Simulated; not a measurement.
# NGeCa3In2As2, a composed functional: a self-consistent calculation at fixed positions

Program: an electronic-structure code (development build), plane waves with its own PAW datasets. The cell is a stack of two films. It was generated, and needn't be a real material.

## Input

Lengths are in Å, energies in eV and positions fractional. Keys for the starting density, mixing and convergence are left out.

```yaml
crystal:
  lattice:
    - [4.253898, -0.038087, -0.134131]
    - [0.038087, -4.32544, 0.046435]
    - [-0.34153, -0.118234, 11.512795]
  atoms:
    - { symbol: "N", position: [0.984059, 0.862755, 0.121794] }
    - { symbol: Ge, position: [0.479584, 0.406137, 0.334753] }
    - { symbol: Ca, position: [0.002893, 0.941806, 0.367085] }
    - { symbol: Ca, position: [0.030231, 0.4355, 0.122596] }
    - { symbol: Ca, position: [0.469767, 0.957148, 0.096664] }
    - { symbol: In, position: [0.785018, 0.54954, 0.530562] }
    - { symbol: In, position: [0.315848, 0.98452, 0.751074] }
    - { symbol: As, position: [0.299155, 0.479224, 0.670689] }
    - { symbol: As, position: [0.754515, 0.00623, 0.905229] }
kpoints:
  mp_grid: { grid: [4, 4, 2], shift: [0.0, 0.5, 0.5] }
magnetization:
  spin_polarized: false
scf:
  occupations: { method: fermi_dirac }
  lower_state_search: "off"
hamiltonian:
  pseudopotentials: { kind: paw }
  xc: { exchange: rpw86, correlation: lda }
basis:
  ecutwfc: 420
```

## Result

- Free energy: -31581.2449 eV per cell, -3509.0272 eV per atom (its zero depends on the PAW datasets)
- Energy extrapolated to zero smearing: -31581.1662 eV per cell
- Valence electrons: 105
- k-points at the start of the run: 16
- Spin: not polarised

Electrons near each atom are the smooth valence density's integral over a sphere (radii in Å: N 1.02, Ge 1.40, Ca 1.40, In 1.40, As 1.40). The spheres may overlap, only waves up to 11 Å⁻¹ are summed, and the values aren't ionic charges.

| Atom | Electrons |
|---|---|
| N 1 | 5.00 |
| Ge 2 | 13.03 |
| Ca 3 | 8.57 |
| Ca 4 | 9.17 |
| Ca 5 | 8.92 |
| In 6 | 11.64 |
| In 7 | 11.79 |
| As 8 | 14.42 |
| As 9 | 14.07 |

Long-wave Fourier components of the smooth valence density, as its integral over the cell times exp(-iG·r), in electrons:

| h k l | d, Å | Re | Im |
|---|---|---|---|
| 0 0 1 | 11.494 | -2.09 | 1.52 |
| 0 0 2 | 5.747 | -6.70 | -4.09 |
| 0 1 0 | 4.324 | 0.80 | 0.45 |
| 1 0 0 | 4.247 | -4.93 | -2.52 |
| 0 1 1 | 4.077 | 25.9 | 6.81 |
| 1 0 -1 | 4.066 | -3.92 | 11.1 |
| 0 1 -1 | 4.018 | 29.7 | -4.83 |
| 1 0 1 | 3.907 | 10.7 | -0.18 |
| 0 0 3 | 3.831 | 8.55 | -12.6 |
| 1 0 -2 | 3.521 | 26.4 | 30.8 |
| 0 1 2 | 3.492 | 5.10 | 23.8 |
| 0 1 -2 | 3.420 | -5.27 | -12.6 |
| 1 0 2 | 3.320 | -6.76 | 19.9 |
| 1 1 0 | 3.059 | 0.17 | 14.0 |

This state isn't known to be the ground state.
